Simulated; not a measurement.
# Ni4Si4Nd2, r2SCAN: a self-consistent calculation at fixed positions

Program: an electronic-structure code (development build), plane waves with its own PAW datasets. The cell matches entry 1523209 of the Crystallography Open Database, at 0.994 times its volume per atom.

## Input

Lengths are in Å, energies in eV and positions fractional. Keys for the starting density, mixing and convergence are left out.

```yaml
crystal:
  lattice:
    - [0.0, 4.01139749, 0.0]
    - [2.00569875, -2.00569875, 4.77944188]
    - [-4.01139749, 0.0, 9.55888375]
  atoms:
    - { symbol: Ni, position: [0.125, 0.25, 0.625] }
    - { symbol: Ni, position: [0.625, 0.25, 0.125] }
    - { symbol: Ni, position: [0.375, 0.75, 0.875] }
    - { symbol: Ni, position: [0.875, 0.75, 0.375] }
    - { symbol: Si, position: [0.205, 0.41, 0.205] }
    - { symbol: Si, position: [0.705, 0.41, 0.705] }
    - { symbol: Si, position: [0.295, 0.59, 0.295] }
    - { symbol: Si, position: [0.795, 0.59, 0.795] }
    - { symbol: Nd, position: [0.0, 0.0, 0.0] }
    - { symbol: Nd, position: [0.5, 0.0, 0.5] }
kpoints:
  mp_grid: { grid: [5, 5, 3], shift: [0.0, 0.5, 0.5] }
magnetization:
  spin_polarized: true
scf:
  occupations: { method: fermi_dirac }
hamiltonian:
  pseudopotentials: { kind: paw }
  xc: r2scan
basis:
  ecutwfc: 500
```

## Result

- Free energy: -40626.2884 eV per cell, -4062.6288 eV per atom (its zero depends on the PAW datasets)
- Energy extrapolated to zero smearing: -40626.2019 eV per cell
- Valence electrons: 116
- k-points at the start of the run: 38 (the crystal's symmetry wasn't imposed)
- Spin: collinear
- Total spin moment of the cell: about -0.8 μB

Electrons near each atom are the smooth valence density's integral over a sphere (radii in Å: Ni 1.38, Si 1.40, Nd 1.40). The spheres may overlap, only waves up to 11 Å⁻¹ are summed, and the values aren't ionic charges. The spin moments are the program's own, from other spheres that don't overlap.

| Atom | Electrons | Spin moment, μB |
|---|---|---|
| Ni 1 | 17.58 | -0.23 |
| Ni 2 | 17.58 | -0.26 |
| Ni 3 | 17.58 | -0.26 |
| Ni 4 | 17.58 | -0.23 |
| Si 5 | 4.29 | 0.00 |
| Si 6 | 4.29 | 0.00 |
| Si 7 | 4.29 | 0.00 |
| Si 8 | 4.29 | 0.00 |
| Nd 9 | 11.66 | -3.03 |
| Nd 10 | 11.67 | 3.06 |

Long-wave Fourier components of the smooth valence density, as its integral over the cell times exp(-iG·r), in electrons:

| h k l | d, Å | Re | Im |
|---|---|---|---|
| 0 1 2 | 4.779 | -39.6 | 0.00 |
| 0 1 0 | 3.699 | 10.3 | 0.00 |
| 0 0 2 | 3.699 | 10.3 | 0.00 |
| 1 -1 -1 | 3.699 | 10.3 | 0.00 |
| 1 0 1 | 3.699 | 10.3 | 0.00 |
| 1 -1 1 | 2.837 | -37.1 | 0.00 |
| 1 0 -1 | 2.837 | -37.1 | 0.00 |
| 0 2 2 | 2.495 | 9.81 | 0.00 |
| 1 -2 -3 | 2.495 | 9.83 | 0.00 |
| 1 1 3 | 2.495 | 9.83 | 0.00 |
| 0 1 4 | 2.495 | 9.82 | 0.00 |
| 1 -2 -1 | 2.439 | 59.1 | 0.00 |
| 1 1 1 | 2.439 | 59.1 | 0.00 |
| 1 0 3 | 2.439 | 59.1 | 0.00 |

This state isn't known to be the ground state. An open f shell has many self-consistent states, and a run often ends in a higher one.
